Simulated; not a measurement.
# Si2Hf, a composed functional: a self-consistent calculation at fixed positions

Program: an electronic-structure code (development build), plane waves with its own PAW datasets. The cell is a known structure type with other elements put in, at an estimated volume. It was generated, and needn't be a real material.

## Input

Lengths are in Å, energies in eV and positions fractional. Keys for the starting density, mixing and convergence are left out.

```yaml
crystal:
  lattice:
    - [-2.009248, 2.009248, 2.519359]
    - [2.009248, -2.009248, 2.519359]
    - [2.009248, 2.009248, -2.519359]
  atoms:
    - { symbol: Si, position: [0.75, 0.25, 0.5] }
    - { symbol: Si, position: [0.25, 0.75, 0.5] }
    - { symbol: Hf, position: [0.0, 0.0, 0.0] }
kpoints:
  mp_grid: { grid: [6, 6, 6], shift: [0.5, 0.5, 0.5] }
magnetization:
  spin_polarized: false
scf:
  occupations: { method: fermi_dirac, width: 0.0552 }
  lower_state_search: "off"
hamiltonian:
  pseudopotentials: { kind: paw }
  xc: { exchange: { rpbe: 0.84, pbe: 0.16 }, correlation: vwn5 }
basis:
  ecutwfc: 420
```

## Result

- Free energy: -17116.7175 eV per cell, -5705.5725 eV per atom (its zero depends on the PAW datasets)
- Energy extrapolated to zero smearing: -17116.7113 eV per cell
- Valence electrons: 34
- k-points at the start of the run: 28
- Spin: not polarised

Electrons near each atom are the smooth valence density's integral over a sphere (radii in Å: Si 1.40, Hf 1.40). The spheres may overlap, only waves up to 11 Å⁻¹ are summed, and the values aren't ionic charges.

| Atom | Electrons |
|---|---|
| Si 1 | 4.32 |
| Si 2 | 4.32 |
| Hf 3 | 25.32 |

Long-wave Fourier components of the smooth valence density, as its integral over the cell times exp(-iG·r), in electrons:

| h k l | d, Å | Re | Im |
|---|---|---|---|
| 0 1 0 | 3.142 | 18.1 | 0.00 |
| 0 1 -1 | 3.142 | 18.1 | 0.00 |
| 1 0 0 | 3.142 | 18.1 | 0.00 |
| 1 0 -1 | 3.142 | 18.1 | 0.00 |
| 0 0 1 | 2.841 | 14.9 | 0.00 |
| 1 -1 0 | 2.841 | 14.9 | 0.00 |
| 1 1 -1 | 2.519 | 14.2 | 0.00 |
| 1 -1 1 | 2.009 | 12.2 | 0.00 |
| 1 -1 -1 | 2.009 | 12.2 | 0.00 |
| 0 2 -1 | 1.885 | 11.2 | 0.00 |
| 1 1 0 | 1.885 | 11.2 | 0.00 |
| 1 1 -2 | 1.885 | 11.2 | 0.00 |
| 2 0 -1 | 1.885 | 11.2 | 0.00 |
| 0 1 1 | 1.693 | 9.58 | 0.00 |

This state isn't known to be the ground state.
